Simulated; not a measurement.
# Sc4Cu4, PBE: a self-consistent calculation at fixed positions

Program: an electronic-structure code (development build), plane waves with its own PAW datasets. The cell is a slab in vacuum. It was generated, and needn't be a real material.

## Input

Lengths are in Å, energies in eV and positions fractional. Keys for the starting density, mixing and convergence are left out.

```yaml
crystal:
  lattice:
    - [3.299887, 0.0, 0.0]
    - [0.025435, -3.274339, 0.0]
    - [0.0, 0.0, 28.33473372]
  atoms:
    - { symbol: Sc, position: [0.465155, 0.519756, 0.36562337] }
    - { symbol: Sc, position: [0.502444, 0.576612, 0.47305859] }
    - { symbol: Sc, position: [0.526099, 0.51288, 0.57883228] }
    - { symbol: Sc, position: [0.539459, 0.458671, 0.70001483] }
    - { symbol: Cu, position: [0.009479, 0.990782, 0.29998517] }
    - { symbol: Cu, position: [0.997473, 0.037426, 0.41276513] }
    - { symbol: Cu, position: [0.947666, 0.997774, 0.53226296] }
    - { symbol: Cu, position: [0.023287, 0.950847, 0.64780513] }
kpoints:
  mp_grid: { grid: [6, 6, 1], shift: [0.5, 0.0, 0.0] }
magnetization:
  spin_polarized: false
scf:
  occupations: { method: methfessel_paxton, width: 0.0211 }
  lower_state_search: "off"
hamiltonian:
  pseudopotentials: { kind: paw }
  xc: pbe
efield:
  axis: 3
  dipole_correction: true
basis:
  ecutwfc: 420
```

## Result

- Free energy: -35043.3213 eV per cell, -4380.4152 eV per atom (its zero depends on the PAW datasets)
- Energy extrapolated to zero smearing: -35043.3212 eV per cell
- Valence electrons: 120
- k-points at the start of the run: 18
- Spin: not polarised

Electrons near each atom are the smooth valence density's integral over a sphere (radii in Å: Sc 1.40, Cu 1.40). The spheres may overlap, only waves up to 11 Å⁻¹ are summed, and the values aren't ionic charges.

| Atom | Electrons |
|---|---|
| Sc 1 | 9.58 |
| Sc 2 | 9.55 |
| Sc 3 | 9.60 |
| Sc 4 | 9.42 |
| Cu 5 | 18.12 |
| Cu 6 | 18.62 |
| Cu 7 | 18.68 |
| Cu 8 | 18.48 |

Long-wave Fourier components of the smooth valence density, as its integral over the cell times exp(-iG·r), in electrons:

| h k l | d, Å | Re | Im |
|---|---|---|---|
| 0 0 1 | 28.335 | -82.9 | -3.33 |
| 0 0 2 | 14.167 | 11.4 | 1.24 |
| 0 0 3 | 9.445 | 25.3 | 2.78 |
| 0 0 4 | 7.084 | -10.5 | -1.57 |
| 0 0 5 | 5.667 | -13.1 | -2.68 |
| 0 0 6 | 4.723 | 8.98 | -1.53 |
| 0 0 7 | 4.048 | 10.8 | 18.4 |
| 0 0 8 | 3.542 | -14.9 | -34.1 |
| 1 0 0 | 3.300 | 33.2 | 3.42 |
| 1 0 1 | 3.278 | -24.8 | -14.6 |
| 1 0 -1 | 3.278 | -18.6 | 6.48 |
| 0 1 0 | 3.274 | 33.6 | 5.03 |
| 0 1 1 | 3.253 | -24.6 | -14.4 |
| 0 1 -1 | 3.253 | -20.2 | 6.76 |

This state isn't known to be the ground state.
